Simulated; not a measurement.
# Mn4Br4O12, PBE +U: a self-consistent calculation at fixed positions

Program: an electronic-structure code (development build), plane waves with its own PAW datasets. The cell is a known structure type with other elements put in, at an estimated volume. It was generated, and needn't be a real material.

## Input

Lengths are in Å, energies in eV and positions fractional. Keys for the starting density, mixing and convergence are left out.

```yaml
crystal:
  lattice:
    - [0.0, 9.0786647, 0.0]
    - [5.24157567, 0.0, 0.0]
    - [-2.62078783, 1.51310748, 5.69322447]
  atoms:
    - { symbol: Mn, position: [0.0, 0.0, 0.0] }
    - { symbol: Mn, position: [0.5, 0.5, 0.0] }
    - { symbol: Mn, position: [0.25, 0.25, 0.5] }
    - { symbol: Mn, position: [0.75, 0.75, 0.5] }
    - { symbol: Br, position: [0.375, 0.875, 0.75] }
    - { symbol: Br, position: [0.875, 0.375, 0.75] }
    - { symbol: Br, position: [0.125, 0.625, 0.25] }
    - { symbol: Br, position: [0.625, 0.125, 0.25] }
    - { symbol: O, position: [0.375, 0.1517, 0.75] }
    - { symbol: O, position: [0.875, 0.6517, 0.75] }
    - { symbol: O, position: [0.01335, 0.23665, 0.75] }
    - { symbol: O, position: [0.51335, 0.73665, 0.75] }
    - { symbol: O, position: [0.23665, 0.73665, 0.75] }
    - { symbol: O, position: [0.73665, 0.23665, 0.75] }
    - { symbol: O, position: [0.125, 0.3483, 0.25] }
    - { symbol: O, position: [0.625, 0.8483, 0.25] }
    - { symbol: O, position: [0.48665, 0.26335, 0.25] }
    - { symbol: O, position: [0.98665, 0.76335, 0.25] }
    - { symbol: O, position: [0.26335, 0.76335, 0.25] }
    - { symbol: O, position: [0.76335, 0.26335, 0.25] }
kpoints:
  mp_grid: { grid: [2, 4, 3], shift: [0.5, 0.0, 0.5] }
magnetization:
  spin_polarized: true
scf:
  occupations: { method: fermi_dirac }
hamiltonian:
  pseudopotentials: { kind: paw }
  xc: pbe
  hubbard:
    projectors: all-electron-ortho-atomic
    sites: [{ species: Mn, l: d, u: 1.81, j: 0.69 }]
basis:
  ecutwfc: 420
```

## Result

- Free energy: -33470.4273 eV per cell, -1673.5214 eV per atom (its zero depends on the PAW datasets)
- Energy extrapolated to zero smearing: -33470.3153 eV per cell
- Valence electrons: 160
- k-points at the start of the run: 12
- Spin: collinear
- Total spin moment of the cell: about 0.0 μB

Electrons near each atom are the smooth valence density's integral over a sphere (radii in Å: Mn 1.40, Br 1.40, O 0.95). The spheres may overlap, only waves up to 11 Å⁻¹ are summed, and the values aren't ionic charges. The spin moments are the program's own, from other spheres that don't overlap.

| Atom | Electrons | Spin moment, μB |
|---|---|---|
| Mn 1 | 13.71 | -4.23 |
| Mn 2 | 13.71 | -4.23 |
| Mn 3 | 13.71 | 4.23 |
| Mn 4 | 13.71 | 4.23 |
| Br 5 | 11.61 | 0.00 |
| Br 6 | 11.61 | 0.00 |
| Br 7 | 11.61 | 0.00 |
| Br 8 | 11.61 | 0.00 |
| O 9 | 6.06 | 0.00 |
| O 10 | 6.06 | 0.00 |
| O 11 | 6.06 | 0.00 |
| O 12 | 6.06 | 0.00 |
| O 13 | 6.06 | 0.00 |
| O 14 | 6.06 | 0.00 |
| O 15 | 6.06 | 0.00 |
| O 16 | 6.06 | 0.00 |
| O 17 | 6.06 | 0.00 |
| O 18 | 6.06 | 0.00 |
| O 19 | 6.06 | 0.00 |
| O 20 | 6.06 | 0.00 |

Long-wave Fourier components of the smooth valence density, as its integral over the cell times exp(-iG·r), in electrons:

| h k l | d, Å | Re | Im |
|---|---|---|---|
| 1 1 -1 | 4.008 | 17.9 | 0.00 |
| 1 -1 0 | 4.008 | 17.9 | 0.00 |
| 2 0 1 | 4.008 | 17.9 | 0.00 |
| 2 0 -1 | 3.110 | 64.6 | 0.00 |
| 1 1 1 | 3.110 | 64.6 | 0.00 |
| 1 -1 2 | 3.110 | 64.6 | 0.00 |
| 0 0 2 | 2.847 | -19.6 | 0.00 |
| 0 2 -1 | 2.621 | 25.5 | 0.00 |
| 3 1 0 | 2.621 | 25.5 | 0.00 |
| 3 -1 1 | 2.621 | 25.5 | 0.00 |
| 0 2 -2 | 2.381 | 34.7 | 0.00 |
| 0 2 0 | 2.381 | -34.7 | 0.00 |
| 3 1 -1 | 2.381 | -34.7 | 0.00 |
| 3 -1 0 | 2.381 | 34.7 | 0.00 |

This state isn't known to be the ground state.
